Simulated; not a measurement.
# Ag4In2Li2, PBE: a self-consistent calculation at fixed positions

Program: an electronic-structure code (development build), plane waves with its own PAW datasets. The cell is strained, with displaced atoms. It was generated, and needn't be a real material.

## Input

Lengths are in Å, energies in eV and positions fractional. Keys for the starting density, mixing and convergence are left out.

```yaml
crystal:
  lattice:
    - [-3.264022, 6.489146, 3.269367]
    - [3.258694, 0.008316, 3.247407]
    - [3.264614, 3.243671, 0.002396]
  atoms:
    - { symbol: Ag, position: [0.121182, 0.353866, 0.256454] }
    - { symbol: Ag, position: [0.609942, 0.856281, 0.275894] }
    - { symbol: Ag, position: [0.374303, 0.183926, 0.714113] }
    - { symbol: Ag, position: [0.86133, 0.61573, 0.757532] }
    - { symbol: In, position: [0.005008, 0.984432, 0.023157] }
    - { symbol: In, position: [0.513398, 0.52325, 0.975939] }
    - { symbol: Li, position: [0.242049, 0.749609, 0.498345] }
    - { symbol: Li, position: [0.754617, 0.241076, 0.519197] }
kpoints:
  mp_grid: { grid: [3, 5, 5], shift: [0.0, 0.0, 0.5] }
magnetization:
  spin_polarized: false
scf:
  occupations: { method: fermi_dirac, width: 0.1121 }
  lower_state_search: "off"
hamiltonian:
  pseudopotentials: { kind: paw }
  xc: pbe
basis:
  ecutwfc: 420
```

## Result

- Free energy: -41968.6728 eV per cell, -5246.0841 eV per atom (its zero depends on the PAW datasets)
- Energy extrapolated to zero smearing: -41968.6232 eV per cell
- Valence electrons: 108
- k-points at the start of the run: 38
- Spin: not polarised

Electrons near each atom are the smooth valence density's integral over a sphere (radii in Å: Ag 1.40, In 1.40, Li 1.40). The spheres may overlap, only waves up to 11 Å⁻¹ are summed, and the values aren't ionic charges.

| Atom | Electrons |
|---|---|
| Ag 1 | 18.12 |
| Ag 2 | 18.15 |
| Ag 3 | 18.12 |
| Ag 4 | 18.15 |
| In 5 | 11.58 |
| In 6 | 11.64 |
| Li 7 | 2.80 |
| Li 8 | 2.80 |

Long-wave Fourier components of the smooth valence density, as the integral over the cell of the density times exp(-iG·r), in electrons:

| h k l | d, Å | Re | Im |
|---|---|---|---|
| 1 0 0 | 7.525 | -1.64 | 0.66 |
| 0 1 1 | 3.932 | 0.27 | -3.70 |
| 0 1 0 | 3.914 | -4.74 | -1.60 |
| 1 0 1 | 3.911 | 1.65 | -0.54 |
| 2 0 0 | 3.763 | 14.4 | -2.09 |
| 1 1 1 | 3.759 | 10.6 | -1.25 |
| 0 0 1 | 3.755 | 8.01 | 0.10 |
| 1 -1 0 | 3.746 | 21.2 | 0.41 |
| 1 -1 -1 | 3.263 | -33.0 | -4.40 |
| 1 1 0 | 3.252 | -32.0 | -3.21 |
| 2 0 1 | 3.242 | -33.0 | -7.16 |
| 1 0 -1 | 2.991 | 5.51 | 4.20 |
| 2 1 1 | 2.985 | 2.41 | 3.27 |
| 2 -1 0 | 2.980 | -0.82 | -5.28 |

This state isn't known to be the ground state.
